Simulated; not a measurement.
# YbHf2As2, PBEsol +U: a self-consistent calculation at fixed positions

Program: an electronic-structure code (development build), plane waves with its own PAW datasets. The cell is a known structure type with other elements put in, then strained and with its atoms displaced. It was generated, and needn't be a real material.

## Input

Lengths are in Å, energies in eV and positions fractional. Keys for the starting density, mixing and convergence are left out.

```yaml
crystal:
  lattice:
    - [4.549621, 0.00741, 0.017248]
    - [-2.268393, 3.906387, 0.001863]
    - [0.028374, 0.01992, 7.397701]
  atoms:
    - { symbol: Yb, position: [0.000196, 0.922452, 0.969874], spin: 1.0 }
    - { symbol: Hf, position: [0.370929, 0.65451, 0.606481], spin: 0.0 }
    - { symbol: Hf, position: [0.656389, 0.380269, 0.389367], spin: 0.0 }
    - { symbol: As, position: [0.341594, 0.72219, 0.222867], spin: 0.0 }
    - { symbol: As, position: [0.646756, 0.304039, 0.74792], spin: 0.0 }
kpoints:
  mp_grid: { grid: [5, 5, 3], shift: [0.0, 0.0, 0.5] }
magnetization:
  spin_polarized: true
scf:
  occupations: { method: fermi_dirac }
  lower_state_search: "off"
hamiltonian:
  pseudopotentials: { kind: paw }
  xc: pbesol
  hubbard:
    projectors: all-electron-ortho-atomic
    sites: [{ species: Yb, l: f, u_eff: 7.24 }]
basis:
  ecutwfc: 420
```

## Result

- Free energy: -54500.3483 eV per cell, -10900.0697 eV per atom (its zero depends on the PAW datasets)
- Energy extrapolated to zero smearing: -54500.2640 eV per cell
- Valence electrons: 106
- k-points at the start of the run: 38
- Spin: collinear, with every site's spin moment under 0.01 μB

Electrons near each atom are the smooth valence density's integral over a sphere (radii in Å: Yb 1.40, Hf 1.40, As 1.40). The spheres may overlap, only waves up to 11 Å⁻¹ are summed, and the values aren't ionic charges.

| Atom | Electrons |
|---|---|
| Yb 1 | 22.08 |
| Hf 2 | 24.02 |
| Hf 3 | 23.97 |
| As 4 | 14.09 |
| As 5 | 14.24 |

Eigenvalues of the Hubbard occupation matrices (spin up; spin down):

- Yb 1 4f: 0.99 0.99 0.99 1.00 1.00 1.00 1.00; 0.99 0.99 0.99 1.00 1.00 1.00 1.00

Long-wave Fourier components of the smooth valence density, as its integral over the cell times exp(-iG·r), in electrons:

| h k l | d, Å | Re | Im |
|---|---|---|---|
| 0 0 1 | 7.397 | -13.3 | 3.89 |
| 1 0 0 | 3.938 | -19.7 | 1.63 |
| 1 -1 0 | 3.927 | -5.85 | -10.8 |
| 0 1 0 | 3.910 | -15.3 | 12.2 |
| 0 0 2 | 3.699 | 3.14 | 2.90 |
| 1 0 1 | 3.490 | 35.7 | -1.83 |
| 1 -1 1 | 3.474 | 14.4 | -2.67 |
| 0 1 1 | 3.465 | 35.7 | 11.3 |
| 1 -1 -1 | 3.463 | 24.7 | -11.4 |
| 1 0 -1 | 3.463 | 34.2 | -4.27 |
| 0 1 -1 | 3.449 | 32.6 | 4.47 |
| 1 0 2 | 2.709 | -6.39 | 9.29 |
| 1 -1 2 | 2.698 | 58.6 | 4.02 |
| 0 1 2 | 2.694 | 36.9 | 10.9 |

This state isn't known to be the ground state.
